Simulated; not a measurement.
# Si2Se6Li4, PBE: a self-consistent calculation at fixed positions

Program: an electronic-structure code (development build), plane waves with its own PAW datasets. The cell is a known structure type with other elements put in, then strained and with its atoms displaced. It was generated, and needn't be a real material.

## Input

Lengths are in Å, energies in eV and positions fractional. Keys for the starting density, mixing and convergence are left out.

```yaml
crystal:
  lattice:
    - [0.038836, 7.264659, -0.029708]
    - [6.049548, -3.598622, 0.009675]
    - [3.879703, 0.048954, -6.394521]
  atoms:
    - { symbol: Si, position: [0.166267, 0.489286, 0.83851] }
    - { symbol: Si, position: [0.312514, 0.48325, 0.355751] }
    - { symbol: Se, position: [0.176604, 0.208578, 0.731284] }
    - { symbol: Se, position: [0.022366, 0.213118, 0.229852] }
    - { symbol: Se, position: [0.540868, 0.876038, 0.71157] }
    - { symbol: Se, position: [0.340629, 0.86439, 0.221622] }
    - { symbol: Se, position: [0.851113, 0.528153, 0.75098] }
    - { symbol: Se, position: [0.677695, 0.534053, 0.241809] }
    - { symbol: Li, position: [0.511727, 0.127069, 0.838895] }
    - { symbol: Li, position: [0.633202, 0.140986, 0.326981] }
    - { symbol: Li, position: [0.766361, 0.727656, 0.906686] }
    - { symbol: Li, position: [0.956618, 0.750646, 0.392089] }
kpoints:
  mp_grid: { grid: [3, 4, 3], shift: [0.0, 0.0, 0.5] }
magnetization:
  spin_polarized: false
scf:
  occupations: { method: fermi_dirac }
  lower_state_search: "off"
hamiltonian:
  pseudopotentials: { kind: paw }
  xc: pbe
basis:
  ecutwfc: 420
```

## Result

- Free energy: -34913.8565 eV per cell, -2909.4880 eV per atom (its zero depends on the PAW datasets)
- Energy extrapolated to zero smearing: -34913.8563 eV per cell
- Valence electrons: 116
- k-points at the start of the run: 19
- Spin: not polarised

Electrons near each atom are the smooth valence density's integral over a sphere (radii in Å: Si 1.40, Se 1.40, Li 1.40). The spheres may overlap, only waves up to 11 Å⁻¹ are summed, and the values aren't ionic charges.

| Atom | Electrons |
|---|---|
| Si 1 | 3.09 |
| Si 2 | 3.16 |
| Se 3 | 14.98 |
| Se 4 | 14.96 |
| Se 5 | 15.03 |
| Se 6 | 15.09 |
| Se 7 | 15.06 |
| Se 8 | 15.07 |
| Li 9 | 2.88 |
| Li 10 | 2.91 |
| Li 11 | 3.13 |
| Li 12 | 2.92 |

Long-wave Fourier components of the smooth valence density, as its integral over the cell times exp(-iG·r), in electrons:

| h k l | d, Å | Re | Im |
|---|---|---|---|
| 0 0 1 | 6.391 | 0.12 | -0.30 |
| 1 0 0 | 5.964 | -0.16 | 1.60 |
| 1 -1 0 | 5.936 | -1.02 | 2.27 |
| 0 1 1 | 5.743 | -0.28 | 0.31 |
| 1 0 1 | 5.229 | -1.03 | 1.16 |
| 0 1 0 | 5.186 | -3.57 | -0.28 |
| 1 -1 -1 | 5.160 | 1.14 | -2.09 |
| 1 -1 1 | 3.830 | -2.45 | -1.52 |
| 1 0 -1 | 3.817 | 3.80 | -0.59 |
| 0 1 2 | 3.716 | 3.27 | -3.09 |
| 2 -1 0 | 3.632 | 39.3 | 0.61 |
| 1 1 1 | 3.550 | -9.49 | -42.0 |
| 1 -2 -1 | 3.517 | 9.53 | -40.5 |
| 0 1 -1 | 3.279 | -2.27 | -0.81 |

This state isn't known to be the ground state.
